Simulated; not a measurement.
# LaB, a composed functional: a self-consistent calculation at fixed positions

Program: an electronic-structure code (development build), plane waves with its own PAW datasets. The cell is a known structure type with other elements put in, then strained and with its atoms displaced. It was generated, and needn't be a real material.

## Input

Lengths are in Å, energies in eV and positions fractional. Keys for the starting density, mixing and convergence are left out.

```yaml
crystal:
  lattice:
    - [-0.004095, 2.680202, 2.671145]
    - [2.670566, -0.010165, 2.677214]
    - [2.690909, 2.706615, -0.030508]
  atoms:
    - { symbol: La, position: [0.005784, 0.984961, 0.991821] }
    - { symbol: B, position: [0.521472, 0.488552, 0.444481] }
kpoints:
  mp_grid: { grid: [6, 6, 6], shift: [0.0, 0.5, 0.5] }
magnetization:
  spin_polarized: false
scf:
  occupations: { method: fermi_dirac }
  lower_state_search: "off"
hamiltonian:
  pseudopotentials: { kind: paw }
  xc: { exchange: r2scan, correlation: pbe }
basis:
  ecutwfc: 500
```

## Result

- Free energy: -6419.3757 eV per cell, -3209.6878 eV per atom (its zero depends on the PAW datasets)
- Energy extrapolated to zero smearing: -6419.3276 eV per cell
- Valence electrons: 14
- k-points at the start of the run: 108
- Spin: not polarised

Electrons near each atom are the smooth valence density's integral over a sphere (radii in Å: La 1.40, B 1.15). The spheres may overlap, only waves up to 11 Å⁻¹ are summed, and the values aren't ionic charges.

| Atom | Electrons |
|---|---|
| La 1 | 8.41 |
| B 2 | 2.64 |

Long-wave Fourier components of the smooth valence density, as its integral over the cell times exp(-iG·r), in electrons:

| h k l | d, Å | Re | Im |
|---|---|---|---|
| 0 0 1 | 3.136 | 2.88 | -0.34 |
| 0 1 0 | 3.105 | 2.72 | 0.29 |
| 1 0 0 | 3.095 | 2.73 | 0.06 |
| 1 1 1 | 3.089 | 2.75 | 0.02 |
| 1 0 1 | 2.698 | 4.42 | 0.33 |
| 1 1 0 | 2.689 | 4.41 | 0.09 |
| 0 1 1 | 2.683 | 4.26 | 1.00 |
| 0 1 -1 | 1.918 | 1.42 | -0.04 |
| 1 1 2 | 1.908 | 1.33 | 0.36 |
| 1 0 -1 | 1.908 | 1.36 | -0.24 |
| 1 -1 0 | 1.897 | 1.36 | -0.20 |
| 2 1 1 | 1.892 | 1.34 | 0.12 |
| 1 2 1 | 1.891 | 1.31 | 0.32 |
| 1 0 2 | 1.636 | 0.34 | -0.01 |

This state isn't known to be the ground state.
